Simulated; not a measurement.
# AuCrS2, a composed functional: a self-consistent calculation at fixed positions

Program: an electronic-structure code (development build), plane waves with its own PAW datasets. The cell is strained, with displaced atoms. It was generated, and needn't be a real material.

## Input

Lengths are in Å, energies in eV and positions fractional. Keys for the starting density, mixing and convergence are left out.

```yaml
crystal:
  lattice:
    - [1.730391, 3.049837, -0.028462]
    - [-1.742158, 3.056631, 0.013477]
    - [-1.824398, 1.003363, 7.15037]
  atoms:
    - { symbol: Au, position: [0.902759, 0.300504, 0.489091] }
    - { symbol: Cr, position: [0.402025, 0.393403, 0.01258], spin: 3.0 }
    - { symbol: S, position: [0.932643, 0.057358, 0.838641] }
    - { symbol: S, position: [0.582726, 0.621526, 0.180107] }
kpoints:
  mp_grid: { grid: [4, 4, 2], shift: [0, 0, 0] }
magnetization:
  spin_polarized: true
scf:
  occupations: { method: fermi_dirac }
hamiltonian:
  pseudopotentials: { kind: paw }
  xc:
    exchange: hjs_pbesol
    correlation: pbesol
    exx: { coeff: 0.252, omega: 0.168 }
basis:
  ecutwfc: 420
```

## Result

The hybrid ran on the mesh above. Its free energy and density were then corrected to a 6×6×3 mesh, by adding the change that a PBEsol run showed between the two meshes.

- Free energy: -18184.2725 eV per cell, -4546.0681 eV per atom (its zero depends on the PAW datasets)
- Valence electrons: 45
- k-points at the start of the run: 20
- Spin: collinear
- Total spin moment of the cell: about 3.0 μB

Electrons near each atom are the smooth valence density's integral over a sphere (radii in Å: Au 1.40, Cr 1.40, S 1.32). The spheres may overlap, only waves up to 11 Å⁻¹ are summed, and the values aren't ionic charges. The spin moments are the program's own, from other spheres that don't overlap.

| Atom | Electrons | Spin moment, μB |
|---|---|---|
| Au 1 | 17.80 | 0.01 |
| Cr 2 | 14.21 | 2.27 |
| S 3 | 5.59 | -0.05 |
| S 4 | 5.94 | -0.03 |

Long-wave Fourier components of the smooth valence density, as its integral over the cell times exp(-iG·r), in electrons:

| h k l | d, Å | Re | Im |
|---|---|---|---|
| 0 0 1 | 7.130 | 0.47 | -2.47 |
| 0 0 2 | 3.565 | 19.9 | 0.67 |
| 1 1 0 | 3.025 | 9.54 | -4.62 |
| 0 1 1 | 3.001 | -2.02 | 10.3 |
| 1 0 0 | 2.974 | 1.99 | 3.66 |
| 1 1 1 | 2.932 | -1.39 | 19.7 |
| 1 0 -1 | 2.918 | -16.8 | -14.6 |
| 0 1 0 | 2.895 | -10.2 | -15.5 |
| 1 1 -1 | 2.657 | 2.79 | 16.6 |
| 0 1 2 | 2.653 | -7.52 | -12.1 |
| 1 0 1 | 2.599 | -14.8 | -6.81 |
| 1 0 -2 | 2.491 | 2.99 | -4.82 |
| 1 1 2 | 2.479 | 5.16 | 0.68 |
| 0 1 -1 | 2.448 | -3.52 | 1.13 |

This state isn't known to be the ground state.
